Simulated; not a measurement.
# OReZr3, a composed functional: a self-consistent calculation at fixed positions

Program: an electronic-structure code (development build), plane waves with its own PAW datasets. The cell is a known structure type with other elements put in, at an estimated volume. It was generated, and needn't be a real material.

## Input

Lengths are in Å, energies in eV and positions fractional. Keys for the starting density, mixing and convergence are left out.

```yaml
crystal:
  lattice:
    - [4.09924328, 0.0, 0.0]
    - [0.0, 4.09924328, 0.0]
    - [0.0, 0.0, 4.09924328]
  atoms:
    - { symbol: O, position: [0.0, 0.0, 0.0] }
    - { symbol: Re, position: [0.5, 0.5, 0.5] }
    - { symbol: Zr, position: [0.5, 0.0, 0.0] }
    - { symbol: Zr, position: [0.0, 0.5, 0.0] }
    - { symbol: Zr, position: [0.0, 0.0, 0.5] }
kpoints:
  mp_grid: { grid: [5, 5, 5], shift: [0.5, 0.5, 0.5] }
magnetization:
  spin_polarized: false
scf:
  occupations: { method: fermi_dirac, width: 0.0317 }
  lower_state_search: "off"
hamiltonian:
  pseudopotentials: { kind: paw }
  xc: { exchange: r2scan, correlation: pbe }
basis:
  ecutwfc: 500
```

## Result

- Free energy: -24030.9778 eV per cell, -4806.1956 eV per atom (its zero depends on the PAW datasets)
- Energy extrapolated to zero smearing: -24030.9608 eV per cell
- Valence electrons: 57
- k-points at the start of the run: 10
- Spin: not polarised

Electrons near each atom are the smooth valence density's integral over a sphere (radii in Å: O 0.95, Re 1.40, Zr 1.40). The spheres may overlap, only waves up to 11 Å⁻¹ are summed, and the values aren't ionic charges.

| Atom | Electrons |
|---|---|
| O 1 | 6.17 |
| Re 2 | 13.92 |
| Zr 3 | 10.79 |
| Zr 4 | 10.79 |
| Zr 5 | 10.79 |

Long-wave Fourier components of the smooth valence density, as its integral over the cell times exp(-iG·r), in electrons:

| h k l | d, Å | Re | Im |
|---|---|---|---|
| 0 0 1 | 4.099 | 2.16 | 0.00 |
| 0 1 0 | 4.099 | 2.16 | 0.00 |
| 1 0 0 | 4.099 | 2.16 | 0.00 |
| 0 1 1 | 2.899 | 6.50 | 0.00 |
| 0 1 -1 | 2.899 | 6.50 | 0.00 |
| 1 0 1 | 2.899 | 6.50 | 0.00 |
| 1 0 -1 | 2.899 | 6.50 | 0.00 |
| 1 1 0 | 2.899 | 6.50 | 0.00 |
| 1 -1 0 | 2.899 | 6.50 | 0.00 |
| 1 1 1 | 2.367 | -15.2 | 0.00 |
| 1 1 -1 | 2.367 | -15.2 | 0.00 |
| 1 -1 1 | 2.367 | -15.2 | 0.00 |
| 1 -1 -1 | 2.367 | -15.2 | 0.00 |
| 0 0 2 | 2.050 | 17.9 | 0.00 |

This state isn't known to be the ground state.
